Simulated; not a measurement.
# BePd3B, a composed functional: a self-consistent calculation at fixed positions

Program: an electronic-structure code (development build), plane waves with its own PAW datasets. The cell is a known structure type with other elements put in, at an estimated volume. It was generated, and needn't be a real material.

## Input

Lengths are in Å, energies in eV and positions fractional. Keys for the starting density, mixing and convergence are left out.

```yaml
crystal:
  lattice:
    - [3.66963421, 0.0, 0.0]
    - [0.0, 3.66963421, 0.0]
    - [0.0, 0.0, 3.66963421]
  atoms:
    - { symbol: Be, position: [0.0, 0.0, 0.0], spin: 0.0 }
    - { symbol: Pd, position: [0.0, 0.5, 0.5], spin: 1.0 }
    - { symbol: Pd, position: [0.5, 0.0, 0.5], spin: -1.0 }
    - { symbol: Pd, position: [0.5, 0.5, 0.0], spin: 1.0 }
    - { symbol: B, position: [0.5, 0.5, 0.5], spin: 0.0 }
kpoints:
  mp_grid: { grid: [3, 3, 3], shift: [0, 0, 0] }
magnetization:
  spin_polarized: true
scf:
  occupations: { method: fermi_dirac }
hamiltonian:
  pseudopotentials: { kind: paw }
  xc:
    exchange: pbe
    correlation: pbe
    exx: { coeff: 0.406, omega: 0.176 }
basis:
  ecutwfc: 420
```

## Result

The hybrid ran on the mesh above. Its free energy and density were then corrected to a 5×5×5 mesh, by adding the change that a PBE run showed between the two meshes.

- Free energy: -21176.6676 eV per cell, -4235.3335 eV per atom (its zero depends on the PAW datasets)
- Valence electrons: 59
- Spin: collinear
- Total spin moment of the cell: about 0.8 μB

Electrons near each atom are the smooth valence density's integral over a sphere (radii in Å: Be 1.31, Pd 1.40, B 1.15). The spheres may overlap, only waves up to 11 Å⁻¹ are summed, and the values aren't ionic charges. The spin moments are the program's own, from other spheres that don't overlap.

| Atom | Electrons | Spin moment, μB |
|---|---|---|
| Be 1 | 1.87 | 0.15 |
| Pd 2 | 18.51 | 0.14 |
| Pd 3 | 18.52 | 0.15 |
| Pd 4 | 18.51 | 0.14 |
| B 5 | 5.41 | 0.00 |

Long-wave Fourier components of the smooth valence density, as its integral over the cell times exp(-iG·r), in electrons:

| h k l | d, Å | Re | Im |
|---|---|---|---|
| 0 0 1 | 3.670 | -14.3 | 0.00 |
| 0 1 0 | 3.670 | -14.3 | 0.00 |
| 1 0 0 | 3.670 | -14.3 | 0.00 |
| 0 1 1 | 2.595 | -8.90 | 0.00 |
| 0 1 -1 | 2.595 | -8.90 | 0.00 |
| 1 0 1 | 2.595 | -8.88 | 0.00 |
| 1 0 -1 | 2.595 | -8.90 | 0.00 |
| 1 1 0 | 2.595 | -8.90 | 0.00 |
| 1 -1 0 | 2.595 | -8.90 | 0.00 |
| 1 1 1 | 2.119 | 23.5 | 0.00 |
| 1 1 -1 | 2.119 | 23.5 | 0.00 |
| 1 -1 1 | 2.119 | 23.5 | 0.00 |
| 1 -1 -1 | 2.119 | 23.5 | 0.00 |
| 0 0 2 | 1.835 | 19.6 | 0.00 |

This state isn't known to be the ground state.
